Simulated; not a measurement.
# Lu6MoHg2, r2SCAN +U: a self-consistent calculation at fixed positions

Program: an electronic-structure code (development build), plane waves with its own PAW datasets. The cell is a known structure type with other elements put in, at an estimated volume. It was generated, and needn't be a real material.

## Input

Lengths are in Å, energies in eV and positions fractional. Keys for the starting density, mixing and convergence are left out.

```yaml
crystal:
  lattice:
    - [3.966177, 6.869618, 0.0]
    - [-3.966177, 6.869618, 0.0]
    - [0.0, 0.0, 4.261578]
  atoms:
    - { symbol: Lu, position: [0.2407, 0.7593, 0.0] }
    - { symbol: Lu, position: [0.7593, 0.0, 0.0] }
    - { symbol: Lu, position: [0.0, 0.2407, 0.0] }
    - { symbol: Mo, position: [0.0, 0.0, 0.5] }
    - { symbol: Lu, position: [0.6041, 0.3959, 0.5] }
    - { symbol: Lu, position: [0.3959, 0.0, 0.5] }
    - { symbol: Lu, position: [0.0, 0.6041, 0.5] }
    - { symbol: Hg, position: [0.3333, 0.3334, 0.0] }
    - { symbol: Hg, position: [0.6667, 0.6666, 0.0] }
kpoints:
  mp_grid: { grid: [3, 3, 4], shift: [0.0, 0.0, 0.5] }
magnetization:
  spin_polarized: false
scf:
  occupations: { method: methfessel_paxton, width: 0.0408 }
  lower_state_search: "off"
hamiltonian:
  pseudopotentials: { kind: paw }
  xc: r2scan
  hubbard:
    projectors: all-electron-ortho-atomic
    sites: [{ species: Mo, l: d, u: 3.51, j: 0.71 }]
basis:
  ecutwfc: 500
```

## Result

- Free energy: -121083.8501 eV per cell, -13453.7611 eV per atom (its zero depends on the PAW datasets)
- Energy extrapolated to zero smearing: -121083.8495 eV per cell
- Valence electrons: 204
- k-points at the start of the run: 8
- Spin: not polarised

Electrons near each atom are the smooth valence density's integral over a sphere (radii in Å: Lu 1.40, Mo 1.40, Hg 1.40). The spheres may overlap, only waves up to 11 Å⁻¹ are summed, and the values aren't ionic charges.

| Atom | Electrons |
|---|---|
| Lu 1 | 22.95 |
| Lu 2 | 22.95 |
| Lu 3 | 22.95 |
| Mo 4 | 12.81 |
| Lu 5 | 22.73 |
| Lu 6 | 22.73 |
| Lu 7 | 22.73 |
| Hg 8 | 18.76 |
| Hg 9 | 18.76 |

Eigenvalues of the Hubbard occupation matrices (for one spin):

- Mo 4 4d: 0.52 0.55 0.55 0.64 0.64

Long-wave Fourier components of the smooth valence density, as its integral over the cell times exp(-iG·r), in electrons:

| h k l | d, Å | Re | Im |
|---|---|---|---|
| 0 1 0 | 6.870 | 6.52 | 0.00 |
| 1 0 0 | 6.870 | 6.54 | 0.00 |
| 1 1 0 | 6.870 | 6.54 | 0.00 |
| 0 0 1 | 4.262 | 21.2 | 0.00 |
| 1 -1 0 | 3.966 | -3.17 | -5.91 |
| 1 2 0 | 3.966 | -3.17 | -5.91 |
| 2 1 0 | 3.966 | -3.17 | 5.91 |
| 0 1 1 | 3.621 | 8.57 | 0.00 |
| 0 1 -1 | 3.621 | 8.57 | 0.00 |
| 1 0 1 | 3.621 | 8.58 | 0.00 |
| 1 0 -1 | 3.621 | 8.58 | 0.00 |
| 1 1 1 | 3.621 | 8.58 | 0.00 |
| 1 1 -1 | 3.621 | 8.58 | 0.00 |
| 0 2 0 | 3.435 | 4.69 | 0.00 |

This state isn't known to be the ground state.
